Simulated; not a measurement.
# Tl2Ho2, r2SCAN +U: a self-consistent calculation at fixed positions

Program: an electronic-structure code (development build), plane waves with its own PAW datasets. The cell is strained, with displaced atoms. It was generated, and needn't be a real material.

## Input

Lengths are in Å, energies in eV and positions fractional. Keys for the starting density, mixing and convergence are left out.

```yaml
crystal:
  lattice:
    - [7.31719, -0.024618, -0.029585]
    - [-0.012309, 3.662014, 0.002638]
    - [-0.014792, 0.002638, 3.681188]
  atoms:
    - { symbol: Tl, position: [0.227545, 0.518007, 0.483818] }
    - { symbol: Tl, position: [0.761842, 0.445788, 0.448242] }
    - { symbol: Ho, position: [0.00042, 0.074593, 0.998199], spin: 4.0 }
    - { symbol: Ho, position: [0.515122, 0.0039, 0.967557], spin: -4.0 }
kpoints:
  mp_grid: { grid: [3, 5, 5], shift: [0.5, 0.5, 0.0] }
magnetization:
  spin_polarized: true
scf:
  occupations: { method: fermi_dirac }
hamiltonian:
  pseudopotentials: { kind: paw }
  xc: r2scan
  hubbard:
    projectors: all-electron-ortho-atomic
    sites: [{ species: Ho, l: f, u_eff: 2.01 }]
basis:
  ecutwfc: 500
```

## Result

- Free energy: -45581.9785 eV per cell, -11395.4946 eV per atom (its zero depends on the PAW datasets)
- Energy extrapolated to zero smearing: -45581.9193 eV per cell
- Valence electrons: 68
- k-points at the start of the run: 38
- Spin: collinear
- Total spin moment of the cell: about 0.6 μB

Electrons near each atom are the smooth valence density's integral over a sphere (radii in Å: Tl 1.40, Ho 1.40). The spheres may overlap, only waves up to 11 Å⁻¹ are summed, and the values aren't ionic charges. The spin moments are the program's own, from other spheres that don't overlap.

| Atom | Electrons | Spin moment, μB |
|---|---|---|
| Tl 1 | 11.51 | 0.01 |
| Tl 2 | 11.59 | 0.01 |
| Ho 3 | 18.89 | 4.10 |
| Ho 4 | 18.84 | -3.72 |

Long-wave Fourier components of the smooth valence density, as its integral over the cell times exp(-iG·r), in electrons:

| h k l | d, Å | Re | Im |
|---|---|---|---|
| 1 0 0 | 7.317 | 2.57 | 1.85 |
| 0 0 1 | 3.681 | 13.7 | -0.31 |
| 0 1 0 | 3.662 | 12.4 | -9.11 |
| 2 0 0 | 3.658 | 13.7 | -4.06 |
| 1 0 -1 | 3.299 | -2.69 | 4.64 |
| 1 -1 0 | 3.284 | -6.55 | 7.83 |
| 1 0 1 | 3.278 | 0.12 | -1.41 |
| 1 1 0 | 3.266 | 0.30 | -4.50 |
| 2 0 -1 | 2.605 | 34.0 | -6.45 |
| 0 1 1 | 2.598 | 33.0 | 0.41 |
| 2 -1 0 | 2.597 | 33.0 | 2.86 |
| 0 1 -1 | 2.594 | 33.8 | -9.38 |
| 2 0 1 | 2.584 | 34.9 | 3.40 |
| 2 1 0 | 2.579 | 33.6 | -5.92 |

This state isn't known to be the ground state. An open f shell has many self-consistent states, and a run often ends in a higher one.
